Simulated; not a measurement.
# Re2HoSi2, revPBE: a self-consistent calculation at fixed positions

Program: an electronic-structure code (development build), plane waves with its own PAW datasets. The cell is a known structure type with other elements put in, then strained and with its atoms displaced. It was generated, and needn't be a real material.

## Input

Lengths are in Å, energies in eV and positions fractional. Keys for the starting density, mixing and convergence are left out.

```yaml
crystal:
  lattice:
    - [-0.026733, 4.102619, -0.006127]
    - [4.110566, -0.026733, -0.011271]
    - [2.055551, 2.045354, -4.926762]
  atoms:
    - { symbol: Re, position: [0.763435, 0.258665, 0.499056] }
    - { symbol: Re, position: [0.239315, 0.735398, 0.504683] }
    - { symbol: Ho, position: [0.980638, 0.010494, 0.997035] }
    - { symbol: Si, position: [0.36909, 0.38348, 0.23203] }
    - { symbol: Si, position: [0.601333, 0.605544, 0.786311] }
kpoints:
  mp_grid: { grid: [5, 5, 4], shift: [0.5, 0.5, 0.0] }
magnetization:
  spin_polarized: false
scf:
  occupations: { method: fermi_dirac }
  lower_state_search: "off"
hamiltonian:
  pseudopotentials: { kind: paw }
  xc: revpbe
basis:
  ecutwfc: 420
```

## Result

- Free energy: -34357.3032 eV per cell, -6871.4606 eV per atom (its zero depends on the PAW datasets)
- Energy extrapolated to zero smearing: -34356.9411 eV per cell
- Valence electrons: 59
- k-points at the start of the run: 51
- Spin: not polarised

Electrons near each atom are the smooth valence density's integral over a sphere (radii in Å: Re 1.40, Ho 1.40, Si 1.40). The spheres may overlap, only waves up to 11 Å⁻¹ are summed, and the values aren't ionic charges.

| Atom | Electrons |
|---|---|
| Re 1 | 13.86 |
| Re 2 | 13.84 |
| Ho 3 | 19.01 |
| Si 4 | 4.23 |
| Si 5 | 4.10 |

Long-wave Fourier components of the smooth valence density, as its integral over the cell times exp(-iG·r), in electrons:

| h k l | d, Å | Re | Im |
|---|---|---|---|
| 0 0 1 | 4.918 | -5.47 | 0.55 |
| 0 1 1 | 3.800 | 13.9 | -0.66 |
| 1 0 1 | 3.790 | 11.4 | 2.12 |
| 0 1 0 | 3.785 | 11.2 | -1.17 |
| 1 0 0 | 3.782 | 14.3 | 1.63 |
| 1 -1 0 | 2.923 | -0.83 | 3.08 |
| 1 1 1 | 2.885 | -0.47 | 1.17 |
| 0 1 2 | 2.570 | 12.2 | -0.40 |
| 1 0 2 | 2.565 | 13.1 | 1.89 |
| 1 0 -1 | 2.557 | 11.3 | 1.34 |
| 0 1 -1 | 2.556 | 13.8 | -0.92 |
| 1 -1 -1 | 2.514 | 25.0 | 1.80 |
| 1 -1 1 | 2.511 | 25.0 | 1.89 |
| 1 1 2 | 2.495 | 24.9 | 0.90 |

This state isn't known to be the ground state.
